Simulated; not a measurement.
# Na2Be2Y2, PBE: a self-consistent calculation at fixed positions

Program: an electronic-structure code (development build), plane waves with its own PAW datasets. The cell is a known structure type with other elements put in, at an estimated volume. It was generated, and needn't be a real material.

## Input

Lengths are in Å, energies in eV and positions fractional. Keys for the starting density, mixing and convergence are left out.

```yaml
crystal:
  lattice:
    - [3.94111, 0.0, 0.0]
    - [-1.970555, 3.413104, 0.0]
    - [0.0, 0.0, 9.231689]
  atoms:
    - { symbol: Na, position: [0.0, 0.0, 0.0] }
    - { symbol: Na, position: [0.0, 0.0, 0.5] }
    - { symbol: Be, position: [0.3333, 0.6667, 0.75] }
    - { symbol: Be, position: [0.6666, 0.3333, 0.25] }
    - { symbol: "Y", position: [0.3333, 0.6667, 0.25] }
    - { symbol: "Y", position: [0.6666, 0.3333, 0.75] }
kpoints:
  mp_grid: { grid: [5, 5, 2], shift: [0.0, 0.0, 0.5] }
magnetization:
  spin_polarized: false
scf:
  occupations: { method: fermi_dirac }
  lower_state_search: "off"
hamiltonian:
  pseudopotentials: { kind: paw }
  xc: pbe
basis:
  ecutwfc: 420
```

## Result

- Free energy: -10849.0545 eV per cell, -1808.1757 eV per atom (its zero depends on the PAW datasets)
- Energy extrapolated to zero smearing: -10849.0184 eV per cell
- Valence electrons: 44
- k-points at the start of the run: 9
- Spin: not polarised

Electrons near each atom are the smooth valence density's integral over a sphere (radii in Å: Na 1.40, Be 1.31, Y 1.40). The spheres may overlap, only waves up to 11 Å⁻¹ are summed, and the values aren't ionic charges.

| Atom | Electrons |
|---|---|
| Na 1 | 8.39 |
| Na 2 | 8.39 |
| Be 3 | 2.21 |
| Be 4 | 2.21 |
| Y 5 | 9.19 |
| Y 6 | 9.19 |

Long-wave Fourier components of the smooth valence density, as its integral over the cell times exp(-iG·r), in electrons:

| h k l | d, Å | Re | Im |
|---|---|---|---|
| 0 0 2 | 4.616 | -2.80 | 0.00 |
| 0 1 0 | 3.413 | 7.28 | 0.00 |
| 1 0 0 | 3.413 | 7.27 | 0.00 |
| 1 -1 0 | 3.413 | 7.27 | 0.00 |
| 0 1 1 | 3.201 | 8.28 | 0.00 |
| 0 1 -1 | 3.201 | -8.28 | 0.00 |
| 1 0 1 | 3.201 | -8.28 | 0.00 |
| 1 0 -1 | 3.201 | 8.28 | 0.00 |
| 1 -1 1 | 3.201 | 8.28 | 0.00 |
| 1 -1 -1 | 3.201 | -8.28 | 0.00 |
| 0 1 2 | 2.744 | 17.9 | 0.00 |
| 0 1 -2 | 2.744 | 17.9 | 0.00 |
| 1 0 2 | 2.744 | 17.9 | 0.00 |
| 1 0 -2 | 2.744 | 17.9 | 0.00 |

This state isn't known to be the ground state.
